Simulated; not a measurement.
# Ce2Lu2Cu2Te6Se, PBE: a self-consistent calculation at fixed positions

Program: an electronic-structure code (development build), plane waves with its own PAW datasets. The cell is a crystal's, with a point defect. It was generated, and needn't be a real material.

## Input

Lengths are in Å, energies in eV and positions fractional. Keys for the starting density, mixing and convergence are left out.

```yaml
crystal:
  lattice:
    - [4.39891, 0.022582, 0.003651]
    - [2.161883, -7.377458, -0.000188]
    - [-0.009454, -0.003134, -11.387401]
  atoms:
    - { symbol: Ce, position: [0.753088, 0.489884, 0.748573] }
    - { symbol: Ce, position: [0.212114, 0.529562, 0.256651] }
    - { symbol: Lu, position: [0.994939, 0.987193, 0.993871] }
    - { symbol: Lu, position: [0.986032, 0.999197, 0.508999] }
    - { symbol: Cu, position: [0.473458, 0.07204, 0.756835] }
    - { symbol: Cu, position: [0.554668, 0.934713, 0.252411] }
    - { symbol: Te, position: [0.087722, 0.838478, 0.764408] }
    - { symbol: Te, position: [0.919461, 0.160057, 0.240911] }
    - { symbol: Te, position: [0.332297, 0.279597, 0.945104] }
    - { symbol: Te, position: [0.650054, 0.700971, 0.451797] }
    - { symbol: Te, position: [0.597148, 0.724369, 0.043982] }
    - { symbol: Te, position: [0.366441, 0.287131, 0.564377] }
    - { symbol: Se, position: [0.961117, 0.337465, 0.057178] }
kpoints:
  mp_grid: { grid: [4, 3, 2], shift: [0.5, 0.0, 0.0] }
magnetization:
  spin_polarized: false
scf:
  occupations: { method: fermi_dirac }
  lower_state_search: "off"
hamiltonian:
  pseudopotentials: { kind: paw }
  xc: pbe
basis:
  ecutwfc: 420
```

## Result

- Free energy: -103219.7490 eV per cell, -7939.9807 eV per atom (its zero depends on the PAW datasets)
- Energy extrapolated to zero smearing: -103219.3233 eV per cell
- Valence electrons: 224
- k-points at the start of the run: 12
- Spin: not polarised

Electrons near each atom are the smooth valence density's integral over a sphere (radii in Å: Ce 1.40, Lu 1.40, Cu 1.40, Te 1.40, Se 1.40). The spheres may overlap, only waves up to 11 Å⁻¹ are summed, and the values aren't ionic charges.

| Atom | Electrons |
|---|---|
| Ce 1 | 9.26 |
| Ce 2 | 9.27 |
| Lu 3 | 22.94 |
| Lu 4 | 22.70 |
| Cu 5 | 18.36 |
| Cu 6 | 18.27 |
| Te 7 | 14.21 |
| Te 8 | 14.24 |
| Te 9 | 14.75 |
| Te 10 | 14.13 |
| Te 11 | 14.19 |
| Te 12 | 14.16 |
| Se 13 | 15.91 |

Long-wave Fourier components of the smooth valence density, as its integral over the cell times exp(-iG·r), in electrons:

| h k l | d, Å | Re | Im |
|---|---|---|---|
| 0 0 1 | 11.387 | 17.2 | -0.74 |
| 0 1 0 | 7.388 | 54.1 | -10.3 |
| 0 1 1 | 6.200 | 4.28 | -5.83 |
| 0 1 -1 | 6.197 | -9.52 | -13.6 |
| 0 0 2 | 5.694 | 17.5 | -7.17 |
| 0 1 2 | 4.511 | -12.9 | 0.55 |
| 0 1 -2 | 4.509 | 10.3 | -9.58 |
| 1 0 0 | 4.228 | 12.7 | 5.38 |
| 1 1 0 | 4.204 | -3.16 | -7.90 |
| 1 0 -1 | 3.966 | -7.46 | 2.68 |
| 1 0 1 | 3.961 | 30.8 | -7.79 |
| 1 1 -1 | 3.946 | 16.6 | -16.1 |
| 1 1 1 | 3.942 | -22.3 | -11.1 |
| 0 0 3 | 3.796 | 3.25 | -2.13 |

This state isn't known to be the ground state.
